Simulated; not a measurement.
# Bi2Cm2, PBE: a self-consistent calculation at fixed positions

Program: an electronic-structure code (development build), plane waves with its own PAW datasets. The cell is strained, with displaced atoms. It was generated, and needn't be a real material.

## Input

Lengths are in Å, energies in eV and positions fractional. Keys for the starting density, mixing and convergence are left out.

```yaml
crystal:
  lattice:
    - [-3.073851, 6.174608, 3.157584]
    - [3.192933, 0.007705, 3.261256]
    - [3.158489, 3.108548, 0.042149]
  atoms:
    - { symbol: Bi, position: [0.030223, 0.891577, 0.022695] }
    - { symbol: Bi, position: [0.49092, 0.468095, 0.100236] }
    - { symbol: Cm, position: [0.270513, 0.744067, 0.564782], spin: 7.0 }
    - { symbol: Cm, position: [0.757672, 0.329783, 0.485713], spin: -7.0 }
kpoints:
  mp_grid: { grid: [3, 5, 5], shift: [0.5, 0.5, 0.0] }
magnetization:
  spin_polarized: true
scf:
  occupations: { method: cold, width: 0.1255 }
hamiltonian:
  pseudopotentials: { kind: paw }
  xc: pbe
basis:
  ecutwfc: 420
```

## Result

- Free energy: -57182.5801 eV per cell, -14295.6450 eV per atom (its zero depends on the PAW datasets)
- Energy extrapolated to zero smearing: -57182.5801 eV per cell
- Valence electrons: 66
- k-points at the start of the run: 38
- Spin: collinear
- Total spin moment of the cell: about 0.0 μB

Electrons near each atom are the smooth valence density's integral over a sphere (radii in Å: Bi 1.40, Cm 1.40). The spheres may overlap, only waves up to 11 Å⁻¹ are summed, and the values aren't ionic charges. The spin moments are the program's own, from other spheres that don't overlap.

| Atom | Electrons | Spin moment, μB |
|---|---|---|
| Bi 1 | 13.23 | 0.00 |
| Bi 2 | 13.18 | 0.00 |
| Cm 3 | 15.51 | 6.49 |
| Cm 4 | 15.42 | -6.55 |

Long-wave Fourier components of the smooth valence density, as its integral over the cell times exp(-iG·r), in electrons:

| h k l | d, Å | Re | Im |
|---|---|---|---|
| 1 0 0 | 7.179 | -1.48 | -3.17 |
| 0 1 0 | 3.886 | -8.24 | 5.86 |
| 0 1 1 | 3.833 | -0.07 | 9.10 |
| 1 0 1 | 3.753 | 7.51 | 0.51 |
| 1 1 1 | 3.680 | -2.22 | 10.4 |
| 1 -1 0 | 3.667 | -5.79 | -11.9 |
| 0 0 1 | 3.616 | -4.50 | -3.51 |
| 2 0 0 | 3.589 | -3.83 | 1.52 |
| 1 1 0 | 3.213 | 34.6 | -0.04 |
| 1 -1 -1 | 3.145 | 32.6 | 4.29 |
| 2 0 1 | 3.096 | 31.8 | -14.3 |
| 2 1 1 | 2.906 | 1.26 | 3.05 |
| 1 0 -1 | 2.878 | -2.16 | -5.41 |
| 2 -1 0 | 2.871 | 2.45 | -5.61 |

This state isn't known to be the ground state. An open f shell has many self-consistent states, and a run often ends in a higher one.
